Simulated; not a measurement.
# Se6Al4, PBE: a self-consistent calculation at fixed positions

Program: an electronic-structure code (development build), plane waves with its own PAW datasets. The cell is a slab in vacuum. It was generated, and needn't be a real material.

## Input

Lengths are in Å, energies in eV and positions fractional. Keys for the starting density, mixing and convergence are left out.

```yaml
crystal:
  lattice:
    - [6.625988, 0.0, 0.0]
    - [-2.988166, 5.779113, 0.0]
    - [0.0, 0.0, 20.40227678]
  atoms:
    - { symbol: Se, position: [0.874989, 0.236096, 0.45056797] }
    - { symbol: Se, position: [0.875602, 0.579415, 0.59455922] }
    - { symbol: Se, position: [0.188287, 0.889639, 0.44443737] }
    - { symbol: Se, position: [0.196304, 0.236554, 0.59131589] }
    - { symbol: Se, position: [0.546935, 0.585195, 0.4452861] }
    - { symbol: Se, position: [0.554877, 0.92219, 0.59068191] }
    - { symbol: Al, position: [0.528875, 0.907351, 0.40544078] }
    - { symbol: Al, position: [0.858023, 0.237777, 0.55461363] }
    - { symbol: Al, position: [0.203339, 0.243822, 0.40821909] }
    - { symbol: Al, position: [0.532895, 0.583871, 0.55522945] }
kpoints:
  mp_grid: { grid: [3, 3, 1], shift: [0.5, 0.0, 0.0] }
magnetization:
  spin_polarized: false
scf:
  occupations: { method: fermi_dirac }
hamiltonian:
  pseudopotentials: { kind: paw }
  xc: pbe
basis:
  ecutwfc: 420
efield:
  axis: 3
  dipole_correction: true
```

## Result

- Free energy: -34967.3392 eV per cell, -3496.7339 eV per atom (its zero depends on the PAW datasets)
- Energy extrapolated to zero smearing: -34967.2528 eV per cell
- Valence electrons: 108
- k-points at the start of the run: 5
- Spin: not polarised

Electrons near each atom are the smooth valence density's integral over a sphere (radii in Å: Se 1.40, Al 1.40). The spheres may overlap, only waves up to 11 Å⁻¹ are summed, and the values aren't ionic charges.

| Atom | Electrons |
|---|---|
| Se 1 | 15.34 |
| Se 2 | 15.06 |
| Se 3 | 15.01 |
| Se 4 | 15.02 |
| Se 5 | 15.28 |
| Se 6 | 15.20 |
| Al 7 | 2.14 |
| Al 8 | 2.82 |
| Al 9 | 2.10 |
| Al 10 | 2.49 |

Long-wave Fourier components of the smooth valence density, as its integral over the cell times exp(-iG·r), in electrons:

| h k l | d, Å | Re | Im |
|---|---|---|---|
| 0 0 1 | 20.402 | -94.9 | 9.32 |
| 0 0 2 | 10.201 | 60.7 | -12.4 |
| 0 0 3 | 6.801 | -17.8 | 5.87 |
| 1 0 0 | 5.886 | 1.42 | 2.85 |
| 0 1 0 | 5.779 | 1.39 | -0.14 |
| 1 0 1 | 5.655 | -3.58 | -1.60 |
| 1 0 -1 | 5.655 | 0.98 | -3.75 |
| 1 -1 0 | 5.607 | 1.26 | 4.44 |
| 0 1 1 | 5.560 | 0.28 | -0.64 |
| 0 1 -1 | 5.560 | -2.60 | 1.06 |
| 1 -1 1 | 5.407 | -1.02 | -4.60 |
| 1 -1 -1 | 5.407 | -1.11 | -3.81 |
| 0 0 4 | 5.101 | -20.2 | 8.92 |
| 1 0 2 | 5.098 | 4.47 | 0.79 |

This state isn't known to be the ground state.
